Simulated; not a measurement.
# ZrZnN2, r2SCAN: a self-consistent calculation at fixed positions

Program: an electronic-structure code (development build), plane waves with its own PAW datasets. The cell is a known structure type with other elements put in, at an estimated volume. It was generated, and needn't be a real material.

## Input

Lengths are in Å, energies in eV and positions fractional. Keys for the starting density, mixing and convergence are left out.

```yaml
crystal:
  lattice:
    - [0.0, 2.915249, 2.915249]
    - [2.915249, 0.0, 2.915249]
    - [2.915249, 2.915249, 0.0]
  atoms:
    - { symbol: Zr, position: [0.0, 0.0, 0.0] }
    - { symbol: Zn, position: [0.5, 0.5, 0.5] }
    - { symbol: "N", position: [0.25, 0.25, 0.25] }
    - { symbol: "N", position: [0.75, 0.75, 0.75] }
kpoints:
  mp_grid: { grid: [5, 5, 5], shift: [0.0, 0.0, 0.0] }
magnetization:
  spin_polarized: false
scf:
  occupations: { method: fermi_dirac, width: 0.013 }
  lower_state_search: "off"
hamiltonian:
  pseudopotentials: { kind: paw }
  xc: r2scan
basis:
  ecutwfc: 500
```

## Result

- Free energy: -8290.5998 eV per cell, -2072.6500 eV per atom (its zero depends on the PAW datasets)
- Energy extrapolated to zero smearing: -8290.5998 eV per cell
- Valence electrons: 34
- k-points at the start of the run: 10
- Spin: not polarised

Electrons near each atom are the smooth valence density's integral over a sphere (radii in Å: Zr 1.40, Zn 1.40, N 1.02). The spheres may overlap, only waves up to 11 Å⁻¹ are summed, and the values aren't ionic charges.

| Atom | Electrons |
|---|---|
| Zr 1 | 9.77 |
| Zn 2 | 11.14 |
| N 3 | 4.67 |
| N 4 | 4.67 |

Long-wave Fourier components of the smooth valence density, as the integral over the cell of the density times exp(-iG·r), in electrons:

| h k l | d, Å | Re | Im |
|---|---|---|---|
| 1 1 1 | 3.366 | -2.34 | 0.00 |
| 0 0 1 | 3.366 | -2.34 | 0.00 |
| 0 1 0 | 3.366 | -2.34 | 0.00 |
| 1 0 0 | 3.366 | -2.34 | 0.00 |
| 0 1 1 | 2.915 | 7.07 | 0.00 |
| 1 0 1 | 2.915 | 7.07 | 0.00 |
| 1 1 0 | 2.915 | 7.07 | 0.00 |
| 1 2 1 | 2.061 | 14.2 | 0.00 |
| 2 1 1 | 2.061 | 14.2 | 0.00 |
| 1 1 2 | 2.061 | 14.2 | 0.00 |
| 1 -1 0 | 2.061 | 14.2 | 0.00 |
| 0 1 -1 | 2.061 | 14.2 | 0.00 |
| 1 0 -1 | 2.061 | 14.2 | 0.00 |
| 0 2 1 | 1.758 | -3.42 | 0.00 |

This state isn't known to be the ground state.
